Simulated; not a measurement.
# Rb2Ti2, HSE06: a self-consistent calculation at fixed positions

Program: an electronic-structure code (development build), plane waves with its own PAW datasets. The cell is a known structure type with other elements put in, at an estimated volume. It was generated, and needn't be a real material.

## Input

Lengths are in Å, energies in eV and positions fractional. Keys for the starting density, mixing and convergence are left out.

```yaml
crystal:
  lattice:
    - [5.078197, 0.0, 0.0]
    - [-2.539099, 4.39785, 0.0]
    - [0.0, 0.0, 6.350615]
  atoms:
    - { symbol: Rb, position: [0.3333, 0.6667, 0.25] }
    - { symbol: Rb, position: [0.6666, 0.3333, 0.75] }
    - { symbol: Ti, position: [0.0, 0.0, 0.0], spin: 1.0 }
    - { symbol: Ti, position: [0.0, 0.0, 0.5], spin: -1.0 }
kpoints:
  mp_grid: { grid: [4, 4, 3], shift: [0, 0, 0] }
magnetization:
  spin_polarized: true
scf:
  occupations: { method: gaussian, width: 0.0324 }
hamiltonian:
  pseudopotentials: { kind: paw }
  xc: hse06
basis:
  ecutwfc: 420
```

## Result

- Free energy: -11531.2082 eV per cell, -2882.8021 eV per atom (its zero depends on the PAW datasets)
- Energy extrapolated to zero smearing: -11531.2081 eV per cell
- Valence electrons: 42
- k-points at the start of the run: 17
- Spin: collinear
- Total spin moment of the cell: about 0.0 μB

Electrons near each atom are the smooth valence density's integral over a sphere (radii in Å: Rb 1.40, Ti 1.40). The spheres may overlap, only waves up to 11 Å⁻¹ are summed, and the values aren't ionic charges. The spin moments are the program's own, from other spheres that don't overlap.

| Atom | Electrons | Spin moment, μB |
|---|---|---|
| Rb 1 | 7.52 | 0.00 |
| Rb 2 | 7.52 | 0.00 |
| Ti 3 | 10.65 | 2.17 |
| Ti 4 | 10.65 | -2.17 |

Long-wave Fourier components of the smooth valence density, as its integral over the cell times exp(-iG·r), in electrons:

| h k l | d, Å | Re | Im |
|---|---|---|---|
| 0 1 0 | 4.398 | 12.6 | 0.00 |
| 1 0 0 | 4.398 | 12.6 | 0.00 |
| 1 -1 0 | 4.398 | 12.6 | 0.00 |
| 0 1 1 | 3.615 | 8.67 | 0.00 |
| 0 1 -1 | 3.615 | -8.67 | 0.00 |
| 1 0 1 | 3.615 | -8.67 | 0.00 |
| 1 0 -1 | 3.615 | 8.67 | 0.00 |
| 1 -1 1 | 3.615 | 8.67 | 0.00 |
| 1 -1 -1 | 3.615 | -8.67 | 0.00 |
| 0 0 2 | 3.175 | 6.08 | 0.00 |
| 0 1 2 | 2.574 | 16.1 | 0.00 |
| 0 1 -2 | 2.574 | 16.1 | 0.00 |
| 1 0 2 | 2.574 | 16.1 | 0.00 |
| 1 0 -2 | 2.574 | 16.1 | 0.00 |

This state isn't known to be the ground state.
